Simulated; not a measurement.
# F2Eu2Cl2, a composed functional: a self-consistent calculation at fixed positions

Program: an electronic-structure code (development build), plane waves with its own PAW datasets. The cell is a known structure type with other elements put in, at an estimated volume. It was generated, and needn't be a real material.

## Input

Lengths are in Å, energies in eV and positions fractional. Keys for the starting density, mixing and convergence are left out.

```yaml
crystal:
  lattice:
    - [3.999251, 0.0, 0.0]
    - [0.0, 3.999251, 0.0]
    - [0.0, 0.0, 6.753515]
  atoms:
    - { symbol: F, position: [0.0, 0.0, 0.0] }
    - { symbol: F, position: [0.5, 0.5, 0.0] }
    - { symbol: Eu, position: [0.0, 0.5, 0.17] }
    - { symbol: Eu, position: [0.5, 0.0, 0.83] }
    - { symbol: Cl, position: [0.0, 0.5, 0.63] }
    - { symbol: Cl, position: [0.5, 0.0, 0.37] }
kpoints:
  mp_grid: { grid: [5, 5, 3], shift: [0.0, 0.0, 0.5] }
magnetization:
  spin_polarized: false
scf:
  occupations: { method: fermi_dirac }
  lower_state_search: "off"
hamiltonian:
  pseudopotentials: { kind: paw }
  xc:
    exchange: { pbe: { weight: 1.0, kappa: 0.852, mu: 0.1211 } }
    correlation: { pbe: { weight: 1.0, beta: 0.0527 } }
basis:
  ecutwfc: 420
```

## Result

- Free energy: -21031.8349 eV per cell, -3505.3058 eV per atom (its zero depends on the PAW datasets)
- Energy extrapolated to zero smearing: -21030.9933 eV per cell
- Valence electrons: 62
- k-points at the start of the run: 12
- Spin: not polarised

Electrons near each atom are the smooth valence density's integral over a sphere (radii in Å: F 0.96, Eu 1.40, Cl 1.28). The spheres may overlap, only waves up to 11 Å⁻¹ are summed, and the values aren't ionic charges.

| Atom | Electrons |
|---|---|
| F 1 | 6.77 |
| F 2 | 6.77 |
| Eu 3 | 14.93 |
| Eu 4 | 14.93 |
| Cl 5 | 6.21 |
| Cl 6 | 6.21 |

Long-wave Fourier components of the smooth valence density, as its integral over the cell times exp(-iG·r), in electrons:

| h k l | d, Å | Re | Im |
|---|---|---|---|
| 0 0 1 | 6.753 | 19.1 | 0.00 |
| 0 1 1 | 3.441 | 0.00 | 12.9 |
| 0 1 -1 | 3.441 | 0.00 | -12.9 |
| 1 0 1 | 3.441 | 0.00 | -12.9 |
| 1 0 -1 | 3.441 | 0.00 | 12.9 |
| 0 0 2 | 3.377 | -0.52 | 0.00 |
| 1 1 0 | 2.828 | -14.3 | 0.00 |
| 1 -1 0 | 2.828 | -14.3 | 0.00 |
| 1 1 1 | 2.608 | 5.58 | 0.00 |
| 1 1 -1 | 2.608 | 5.58 | 0.00 |
| 1 -1 1 | 2.608 | 5.58 | 0.00 |
| 1 -1 -1 | 2.608 | 5.58 | 0.00 |
| 0 1 2 | 2.580 | 0.00 | 19.7 |
| 0 1 -2 | 2.580 | 0.00 | -19.7 |

This state isn't known to be the ground state.
